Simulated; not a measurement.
# TmF2, r2SCAN +U with spin-orbit coupling: a self-consistent calculation at fixed positions

Program: an electronic-structure code (development build), plane waves with its own PAW datasets. The cell is a known structure type with other elements put in, at an estimated volume, with no exact symmetry. It was generated, and needn't be a real material.

## Input

Lengths are in Å, energies in eV and positions fractional. Keys for the starting density, mixing and convergence are left out.

```yaml
crystal:
  lattice:
    - [0.0, 2.8399855, 2.8399855]
    - [2.8399855, 0.0, 2.8399855]
    - [2.8399855, 2.8399855, 0.0]
  atoms:
    - { symbol: Tm, position: [0.998227203, 0.99764321, 0.013593311] }
    - { symbol: F, position: [0.257062852, 0.256942014, 0.251105275] }
    - { symbol: F, position: [0.742475316, 0.752738312, 0.748351472] }
kpoints:
  mp_grid: { grid: [6, 6, 6], shift: [0.0, 0.0, 0.0] }
magnetization:
  noncollinear: true
  spin_orbit: true
scf:
  occupations: { method: fermi_dirac }
hamiltonian:
  pseudopotentials: { kind: paw_fr }
  xc: r2scan
  hubbard:
    projectors: all-electron-ortho-atomic
    sites: [{ species: Tm, l: f, u_eff: 2.46 }]
basis:
  ecutwfc: 500
```

## Result

- Free energy: -14524.2221 eV per cell, -4841.4074 eV per atom (its zero depends on the PAW datasets)
- Energy extrapolated to zero smearing: -14524.1503 eV per cell
- Valence electrons: 37
- k-points at the start of the run: 112
- Spin: spinor wavefunctions, with every site's spin moment under 0.01 μB

Electrons near each atom are the smooth valence density's integral over a sphere (radii in Å: Tm 1.40, F 0.96). The spheres may overlap, only waves up to 11 Å⁻¹ are summed, and the values aren't ionic charges.

| Atom | Electrons |
|---|---|
| Tm 1 | 20.73 |
| F 2 | 6.74 |
| F 3 | 6.74 |

Eigenvalues of the Hubbard occupation matrices (spin and orbital together):

- Tm 1 4f: 0.45 0.45 1.00 1.00 1.00 1.00 1.00 1.00 1.00 1.00 1.00 1.00 1.00 1.00

Long-wave Fourier components of the smooth valence density, as its integral over the cell times exp(-iG·r), in electrons:

| h k l | d, Å | Re | Im |
|---|---|---|---|
| 0 0 1 | 3.279 | 16.5 | -1.42 |
| 0 1 0 | 3.279 | 16.5 | 0.25 |
| 1 0 0 | 3.279 | 16.1 | 0.18 |
| 1 1 1 | 3.279 | 17.5 | -1.01 |
| 0 1 1 | 2.840 | 4.65 | -0.78 |
| 1 0 1 | 2.840 | 4.66 | -1.18 |
| 1 1 0 | 2.840 | 4.70 | 0.71 |
| 0 1 -1 | 2.008 | 19.8 | 0.92 |
| 1 0 -1 | 2.008 | 19.9 | 1.14 |
| 1 1 2 | 2.008 | 19.8 | -1.91 |
| 1 2 1 | 2.008 | 19.9 | -0.99 |
| 1 -1 0 | 2.008 | 19.9 | 0.21 |
| 2 1 1 | 2.008 | 19.8 | -0.78 |
| 0 1 2 | 1.713 | 10.0 | -1.54 |

A later search on this cell and these settings reached a state 354 meV per atom lower, so the state above isn't the ground state. An open f shell has many self-consistent states, and a run often ends in a higher one.
